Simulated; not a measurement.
# Sn2SNi3, PBE: a self-consistent calculation at fixed positions

Program: an electronic-structure code (development build), plane waves with its own PAW datasets. The cell is a crystal's, with a point defect. It was generated, and needn't be a real material.

## Input

Lengths are in Å, energies in eV and positions fractional. Keys for the starting density, mixing and convergence are left out.

```yaml
crystal:
  lattice:
    - [2.880791, 1.56239, 4.346359]
    - [-2.77883, 1.587089, 4.274175]
    - [0.07237, -3.18645, 4.323524]
  atoms:
    - { symbol: Sn, position: [0.5407, 0.472306, 0.514802] }
    - { symbol: S, position: [0.763036, 0.759134, 0.798912] }
    - { symbol: Ni, position: [0.501543, 0.483904, 0.995555] }
    - { symbol: Ni, position: [0.980137, 0.477057, 0.50302] }
    - { symbol: Ni, position: [0.510122, 0.00388, 0.50475] }
    - { symbol: Sn, position: [0.012096, 0.983838, 0.99026] }
kpoints:
  mp_grid: { grid: [4, 4, 4], shift: [0.0, 0.0, 0.5] }
magnetization:
  spin_polarized: false
scf:
  occupations: { method: fermi_dirac }
  lower_state_search: "off"
hamiltonian:
  pseudopotentials: { kind: paw }
  xc: pbe
basis:
  ecutwfc: 420
```

## Result

- Free energy: -30469.6311 eV per cell, -5078.2718 eV per atom (its zero depends on the PAW datasets)
- Energy extrapolated to zero smearing: -30469.5642 eV per cell
- Valence electrons: 88
- k-points at the start of the run: 32
- Spin: not polarised

Electrons near each atom are the smooth valence density's integral over a sphere (radii in Å: Sn 1.40, S 1.32, Ni 1.38). The spheres may overlap, only waves up to 11 Å⁻¹ are summed, and the values aren't ionic charges.

| Atom | Electrons |
|---|---|
| Sn 1 | 12.29 |
| S 2 | 5.59 |
| Ni 3 | 17.81 |
| Ni 4 | 17.68 |
| Ni 5 | 17.70 |
| Sn 6 | 12.10 |

Long-wave Fourier components of the smooth valence density, as its integral over the cell times exp(-iG·r), in electrons:

| h k l | d, Å | Re | Im |
|---|---|---|---|
| 1 0 0 | 4.567 | -15.2 | 9.18 |
| 0 1 0 | 4.531 | -15.2 | -0.90 |
| 0 0 1 | 4.476 | -14.5 | 6.75 |
| 1 1 1 | 4.314 | 44.3 | 3.03 |
| 1 0 1 | 3.946 | 0.55 | -5.42 |
| 0 1 1 | 3.842 | 0.88 | 4.44 |
| 1 1 0 | 3.825 | 1.30 | -1.34 |
| 1 -1 0 | 2.829 | 3.56 | -5.36 |
| 0 1 -1 | 2.779 | 3.77 | 4.02 |
| 1 0 -1 | 2.758 | 4.06 | -3.57 |
| 2 1 1 | 2.715 | 2.44 | 1.68 |
| 1 1 2 | 2.683 | 3.34 | -1.39 |
| 1 2 1 | 2.666 | 4.60 | -9.16 |
| 1 -1 1 | 2.410 | 37.2 | 1.79 |

This state isn't known to be the ground state.
